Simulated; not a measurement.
# Ca4Sb4Zn2, PBE: a self-consistent calculation at fixed positions

Program: an electronic-structure code (development build), plane waves with its own PAW datasets. The cell is a known structure type with other elements put in, then strained and with its atoms displaced. It was generated, and needn't be a real material.

## Input

Lengths are in Å, energies in eV and positions fractional. Keys for the starting density, mixing and convergence are left out.

```yaml
crystal:
  lattice:
    - [-0.00371, 0.022539, 6.4118]
    - [6.491653, -3.260314, 3.190488]
    - [6.521851, 3.312366, -3.198022]
  atoms:
    - { symbol: Ca, position: [0.302761, 0.052373, 0.671411] }
    - { symbol: Ca, position: [0.729712, 0.916443, 0.350975] }
    - { symbol: Ca, position: [0.207977, 0.669085, 0.075794] }
    - { symbol: Ca, position: [0.800738, 0.334784, 0.941161] }
    - { symbol: Sb, position: [0.280847, 0.822289, 0.401899] }
    - { symbol: Sb, position: [0.706892, 0.186145, 0.586136] }
    - { symbol: Sb, position: [0.215564, 0.398589, 0.83196] }
    - { symbol: Sb, position: [0.802587, 0.5799, 0.18547] }
    - { symbol: Zn, position: [0.263224, 0.494341, 0.514347] }
    - { symbol: Zn, position: [0.755584, 0.496965, 0.499611] }
kpoints:
  mp_grid: { grid: [4, 3, 3], shift: [0.5, 0.5, 0.5] }
magnetization:
  spin_polarized: false
scf:
  occupations: { method: fermi_dirac }
  lower_state_search: "off"
hamiltonian:
  pseudopotentials: { kind: paw }
  xc: pbe
basis:
  ecutwfc: 420
```

## Result

- Free energy: -39850.5285 eV per cell, -3985.0529 eV per atom (its zero depends on the PAW datasets)
- Energy extrapolated to zero smearing: -39850.5161 eV per cell
- Valence electrons: 124
- k-points at the start of the run: 18
- Spin: not polarised

Electrons near each atom are the smooth valence density's integral over a sphere (radii in Å: Ca 1.40, Sb 1.40, Zn 1.40). The spheres may overlap, only waves up to 11 Å⁻¹ are summed, and the values aren't ionic charges.

| Atom | Electrons |
|---|---|
| Ca 1 | 8.40 |
| Ca 2 | 8.42 |
| Ca 3 | 8.42 |
| Ca 4 | 8.41 |
| Sb 5 | 13.33 |
| Sb 6 | 13.33 |
| Sb 7 | 13.30 |
| Sb 8 | 13.31 |
| Zn 9 | 11.59 |
| Zn 10 | 11.59 |

Long-wave Fourier components of the smooth valence density, as its integral over the cell times exp(-iG·r), in electrons:

| h k l | d, Å | Re | Im |
|---|---|---|---|
| 0 1 1 | 6.507 | 24.8 | -0.24 |
| 0 0 1 | 5.902 | -25.4 | -0.70 |
| 0 1 0 | 5.864 | -25.7 | -0.78 |
| 1 0 -1 | 5.754 | -1.69 | 0.70 |
| 1 1 0 | 5.749 | 2.71 | -0.36 |
| 1 0 0 | 4.614 | 1.37 | -0.31 |
| 1 1 -1 | 4.581 | -1.03 | 0.34 |
| 1 1 1 | 3.772 | -16.6 | -2.21 |
| 1 0 -2 | 3.757 | -14.3 | 1.21 |
| 1 -1 -1 | 3.755 | 15.5 | 0.19 |
| 1 2 0 | 3.735 | 14.9 | 0.92 |
| 0 1 2 | 3.638 | -18.3 | -0.42 |
| 0 2 1 | 3.611 | -18.1 | -0.26 |
| 1 -1 -2 | 3.595 | -1.01 | -1.64 |

This state isn't known to be the ground state.
